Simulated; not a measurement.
# In2ScLi4, PBEsol: a self-consistent calculation at fixed positions

Program: an electronic-structure code (development build), plane waves with its own PAW datasets. The cell is a known structure type with other elements put in, at an estimated volume. It was generated, and needn't be a real material.

## Input

Lengths are in Å, energies in eV and positions fractional. Keys for the starting density, mixing and convergence are left out.

```yaml
crystal:
  lattice:
    - [4.8493, 0.0, 0.0]
    - [-2.42465, 4.199624, 0.0]
    - [-2.42465, 1.399875, 6.639147]
  atoms:
    - { symbol: In, position: [0.40695, 0.59305, 0.22085] }
    - { symbol: In, position: [0.26645, 0.73355, 0.79935] }
    - { symbol: Sc, position: [0.1244, 0.8756, 0.3732] }
    - { symbol: Li, position: [0.836, 0.164, 0.508] }
    - { symbol: Li, position: [0.7006, 0.2994, 0.1018] }
    - { symbol: Li, position: [0.9967, 0.0033, 0.9901] }
    - { symbol: Li, position: [0.541, 0.459, 0.623] }
kpoints:
  mp_grid: { grid: [5, 5, 3], shift: [0.0, 0.0, 0.5] }
magnetization:
  spin_polarized: false
scf:
  occupations: { method: fermi_dirac, width: 0.0657 }
  lower_state_search: "off"
hamiltonian:
  pseudopotentials: { kind: paw }
  xc: pbesol
basis:
  ecutwfc: 420
```

## Result

- Free energy: -13975.5833 eV per cell, -1996.5119 eV per atom (its zero depends on the PAW datasets)
- Energy extrapolated to zero smearing: -13975.5574 eV per cell
- Valence electrons: 49
- k-points at the start of the run: 24
- Spin: not polarised

Electrons near each atom are the smooth valence density's integral over a sphere (radii in Å: In 1.40, Sc 1.40, Li 1.40). The spheres may overlap, only waves up to 11 Å⁻¹ are summed, and the values aren't ionic charges.

| Atom | Electrons |
|---|---|
| In 1 | 11.66 |
| In 2 | 11.51 |
| Sc 3 | 9.53 |
| Li 4 | 2.63 |
| Li 5 | 2.67 |
| Li 6 | 2.65 |
| Li 7 | 2.69 |

Long-wave Fourier components of the smooth valence density, as its integral over the cell times exp(-iG·r), in electrons:

| h k l | d, Å | Re | Im |
|---|---|---|---|
| 0 0 1 | 6.639 | -0.92 | -6.65 |
| 0 1 0 | 4.109 | -2.87 | 15.7 |
| 1 0 0 | 4.109 | -2.87 | -15.7 |
| 1 -1 -1 | 4.109 | -2.87 | 15.7 |
| 0 1 1 | 3.870 | -4.10 | 2.45 |
| 1 0 -1 | 3.870 | -4.10 | -2.45 |
| 1 -1 0 | 3.870 | -4.10 | 2.45 |
| 0 0 2 | 3.320 | -10.2 | 4.74 |
| 0 1 -1 | 3.210 | -2.37 | -1.26 |
| 1 0 1 | 3.210 | -2.37 | 1.26 |
| 1 -1 -2 | 3.210 | -2.38 | -1.26 |
| 0 1 2 | 2.890 | -0.61 | -3.35 |
| 1 0 -2 | 2.890 | -0.61 | 3.35 |
| 1 -1 1 | 2.890 | -0.61 | -3.35 |

This state isn't known to be the ground state.
